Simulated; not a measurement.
# Ba2YCu4O8, PBE +U: a self-consistent calculation at fixed positions

Program: an electronic-structure code (development build), plane waves with its own PAW datasets. The cell is strained, with displaced atoms. It was generated, and needn't be a real material.

## Input

Lengths are in Å, energies in eV and positions fractional. Keys for the starting density, mixing and convergence are left out.

```yaml
crystal:
  lattice:
    - [-3.773992, -0.005967, 0.041303]
    - [-0.00602, -3.790634, 0.077317]
    - [-0.14323, 1.623966, 13.432047]
  atoms:
    - { symbol: Ba, position: [0.506761, 0.638088, 0.272158] }
    - { symbol: Ba, position: [0.501107, 0.366625, 0.72808] }
    - { symbol: "Y", position: [0.508291, 0.501233, 0.998152] }
    - { symbol: Cu, position: [0.994458, 0.220452, 0.426699], spin: 2.0 }
    - { symbol: Cu, position: [0.009279, 0.785649, 0.574389], spin: 2.0 }
    - { symbol: Cu, position: [0.997268, 0.049839, 0.121089], spin: 2.0 }
    - { symbol: Cu, position: [0.990501, 0.937905, 0.874962], spin: -2.0 }
    - { symbol: O, position: [0.995711, 0.144718, 0.289951] }
    - { symbol: O, position: [0.001091, 0.865997, 0.711144] }
    - { symbol: O, position: [0.503213, 0.042767, 0.107636] }
    - { symbol: O, position: [0.502404, 0.955316, 0.894658] }
    - { symbol: O, position: [0.990361, 0.552306, 0.108494] }
    - { symbol: O, position: [0.997639, 0.4444, 0.894814] }
    - { symbol: O, position: [0.992589, 0.715583, 0.438692] }
    - { symbol: O, position: [0.99005, 0.28715, 0.561829] }
kpoints:
  mp_grid: { grid: [5, 5, 2], shift: [0.0, 0.0, 0.5] }
magnetization:
  spin_polarized: true
scf:
  occupations: { method: fermi_dirac }
  lower_state_search: "off"
hamiltonian:
  pseudopotentials: { kind: paw }
  xc: pbe
  hubbard:
    projectors: all-electron-ortho-atomic
    sites: [{ species: Cu, l: d, u: 7.44, j: 0.68 }]
basis:
  ecutwfc: 420
```

## Result

- Free energy: -46786.1962 eV per cell, -3119.0797 eV per atom (its zero depends on the PAW datasets)
- Valence electrons: 155
- Spin: collinear
- Total spin moment of the cell: about 0.4 μB

Electrons near each atom are the smooth valence density's integral over a sphere (radii in Å: Ba 1.40, Y 1.40, Cu 1.40, O 0.95). The spheres may overlap, only waves up to 11 Å⁻¹ are summed, and the values aren't ionic charges. The spin moments are the program's own, from other spheres that don't overlap.

| Atom | Electrons | Spin moment, μB |
|---|---|---|
| Ba 1 | 7.41 | 0.00 |
| Ba 2 | 7.41 | 0.00 |
| Y 3 | 9.04 | 0.00 |
| Cu 4 | 19.69 | 0.15 |
| Cu 5 | 19.66 | 0.21 |
| Cu 6 | 19.47 | 0.55 |
| Cu 7 | 19.45 | -0.54 |
| O 8 | 5.65 | 0.01 |
| O 9 | 5.67 | 0.01 |
| O 10 | 5.73 | 0.09 |
| O 11 | 5.74 | -0.09 |
| O 12 | 5.72 | 0.09 |
| O 13 | 5.73 | -0.09 |
| O 14 | 5.66 | 0.01 |
| O 15 | 5.67 | 0.02 |

Long-wave Fourier components of the smooth valence density, as its integral over the cell times exp(-iG·r), in electrons:

| h k l | d, Å | Re | Im |
|---|---|---|---|
| 0 0 1 | 13.460 | 5.92 | 0.42 |
| 0 0 2 | 6.730 | 19.5 | 0.05 |
| 0 0 3 | 4.487 | -22.2 | -0.34 |
| 1 0 0 | 3.773 | 66.8 | 2.64 |
| 0 1 0 | 3.772 | 27.3 | 0.93 |
| 0 1 -1 | 3.731 | 27.9 | 0.58 |
| 1 0 1 | 3.654 | -21.8 | 1.68 |
| 1 0 -1 | 3.613 | -22.9 | 1.09 |
| 0 1 1 | 3.542 | -7.32 | 1.25 |
| 0 1 -2 | 3.441 | -12.4 | 0.63 |
| 0 0 4 | 3.365 | -37.3 | -0.61 |
| 1 0 2 | 3.322 | 17.4 | 0.10 |
| 1 0 -2 | 3.261 | 20.4 | 0.55 |
| 0 1 2 | 3.159 | 5.94 | -1.27 |

This state isn't known to be the ground state.
